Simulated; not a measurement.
# S2TeCo2, HSE06: a self-consistent calculation at fixed positions

Program: an electronic-structure code (development build), plane waves with its own PAW datasets. The cell is a known structure type with other elements put in, at an estimated volume. It was generated, and needn't be a real material.

## Input

Lengths are in Å, energies in eV and positions fractional. Keys for the starting density, mixing and convergence are left out.

```yaml
crystal:
  lattice:
    - [0.0, 3.786617, 0.0]
    - [3.786617, 0.0, 0.0]
    - [1.893308, 1.893308, -6.556991]
  atoms:
    - { symbol: S, position: [0.3474, 0.3474, 0.3052], spin: 0.0 }
    - { symbol: S, position: [0.6526, 0.6526, 0.6948], spin: 0.0 }
    - { symbol: Te, position: [0.0, 0.0, 0.0], spin: 0.0 }
    - { symbol: Co, position: [0.75, 0.25, 0.5], spin: 3.0 }
    - { symbol: Co, position: [0.25, 0.75, 0.5], spin: -3.0 }
kpoints:
  mp_grid: { grid: [5, 5, 3], shift: [0, 0, 0] }
magnetization:
  spin_polarized: true
scf:
  occupations: { method: fermi_dirac }
hamiltonian:
  pseudopotentials: { kind: paw }
  xc: hse06
basis:
  ecutwfc: 420
```

## Result

- Free energy: -19037.8960 eV per cell, -3807.5792 eV per atom (its zero depends on the PAW datasets)
- Energy extrapolated to zero smearing: -19037.8682 eV per cell
- Valence electrons: 62
- k-points at the start of the run: 24
- Spin: collinear
- Total spin moment of the cell: about -1.0 μB

Electrons near each atom are the smooth valence density's integral over a sphere (radii in Å: S 1.32, Te 1.40, Co 1.39). The spheres may overlap, only waves up to 11 Å⁻¹ are summed, and the values aren't ionic charges. The spin moments are the program's own, from other spheres that don't overlap.

| Atom | Electrons | Spin moment, μB |
|---|---|---|
| S 1 | 5.54 | -0.07 |
| S 2 | 5.54 | -0.07 |
| Te 3 | 13.84 | -0.62 |
| Co 4 | 16.80 | 2.26 |
| Co 5 | 16.80 | -2.31 |

Long-wave Fourier components of the smooth valence density, as its integral over the cell times exp(-iG·r), in electrons:

| h k l | d, Å | Re | Im |
|---|---|---|---|
| 0 0 1 | 6.557 | -20.8 | 0.00 |
| 0 1 0 | 3.638 | 6.83 | 0.01 |
| 0 1 1 | 3.638 | 6.83 | -0.01 |
| 1 0 0 | 3.638 | 6.83 | -0.01 |
| 1 0 1 | 3.638 | 6.83 | 0.01 |
| 0 0 2 | 3.279 | 31.6 | 0.00 |
| 0 1 2 | 2.862 | 13.6 | -0.01 |
| 1 0 2 | 2.862 | 13.6 | 0.01 |
| 1 0 -1 | 2.862 | 13.6 | -0.01 |
| 0 1 -1 | 2.862 | 13.6 | 0.01 |
| 1 1 1 | 2.678 | -11.0 | 0.00 |
| 1 -1 0 | 2.678 | -11.0 | 0.00 |
| 1 1 0 | 2.479 | 29.0 | 0.00 |
| 1 1 2 | 2.479 | 29.0 | 0.00 |

This state isn't known to be the ground state. A hybrid can settle in a wrong state on a partly filled d or f shell, so these values are doubtful.
